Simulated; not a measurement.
# Rh3Sc, PBE: a self-consistent calculation at fixed positions

Program: an electronic-structure code (development build), plane waves with its own PAW datasets. The cell is disordered. It was generated, and needn't be a real material.

## Input

Lengths are in Å, energies in eV and positions fractional. Keys for the starting density, mixing and convergence are left out.

```yaml
crystal:
  lattice:
    - [3.495875, 0.08361, -0.329704]
    - [-0.489246, 4.222877, -0.300193]
    - [-0.078276, -0.113167, 4.070286]
  atoms:
    - { symbol: Rh, position: [0.711737, 0.73165, 0.581561] }
    - { symbol: Rh, position: [0.147875, 0.313666, 0.550487] }
    - { symbol: Rh, position: [0.730557, 0.120055, 0.053078] }
    - { symbol: Sc, position: [0.191581, 0.681951, 0.088346] }
kpoints:
  mp_grid: { grid: [5, 4, 5], shift: [0.5, 0.5, 0.5] }
magnetization:
  spin_polarized: false
scf:
  occupations: { method: fermi_dirac }
  lower_state_search: "off"
hamiltonian:
  pseudopotentials: { kind: paw }
  xc: pbe
basis:
  ecutwfc: 420
```

## Result

- Free energy: -21344.6819 eV per cell, -5336.1705 eV per atom (its zero depends on the PAW datasets)
- Energy extrapolated to zero smearing: -21344.6057 eV per cell
- Valence electrons: 62
- k-points at the start of the run: 50
- Spin: not polarised

Electrons near each atom are the smooth valence density's integral over a sphere (radii in Å: Rh 1.40, Sc 1.40). The spheres may overlap, only waves up to 11 Å⁻¹ are summed, and the values aren't ionic charges.

| Atom | Electrons |
|---|---|
| Rh 1 | 16.60 |
| Rh 2 | 16.53 |
| Rh 3 | 16.51 |
| Sc 4 | 10.15 |

Long-wave Fourier components of the smooth valence density, as the integral over the cell of the density times exp(-iG·r), in electrons:

| h k l | d, Å | Re | Im |
|---|---|---|---|
| 0 1 0 | 4.223 | -0.37 | -0.79 |
| 0 0 1 | 4.023 | -4.71 | 2.03 |
| 1 0 0 | 3.474 | 5.42 | 7.21 |
| 0 1 -1 | 3.081 | 12.0 | 1.20 |
| 1 -1 0 | 2.819 | 1.34 | 16.9 |
| 1 0 -1 | 2.805 | -1.00 | 3.87 |
| 0 1 1 | 2.769 | 8.14 | -4.69 |
| 1 1 0 | 2.564 | -8.34 | 5.95 |
| 1 0 1 | 2.483 | -4.33 | 3.38 |
| 1 -1 -1 | 2.340 | -20.5 | -12.5 |
| 1 1 -1 | 2.333 | 15.8 | 23.3 |
| 1 -1 1 | 2.278 | -21.4 | 7.33 |
| 0 2 0 | 2.111 | -14.5 | -6.96 |
| 1 1 1 | 2.025 | 23.0 | 3.26 |

This state isn't known to be the ground state.
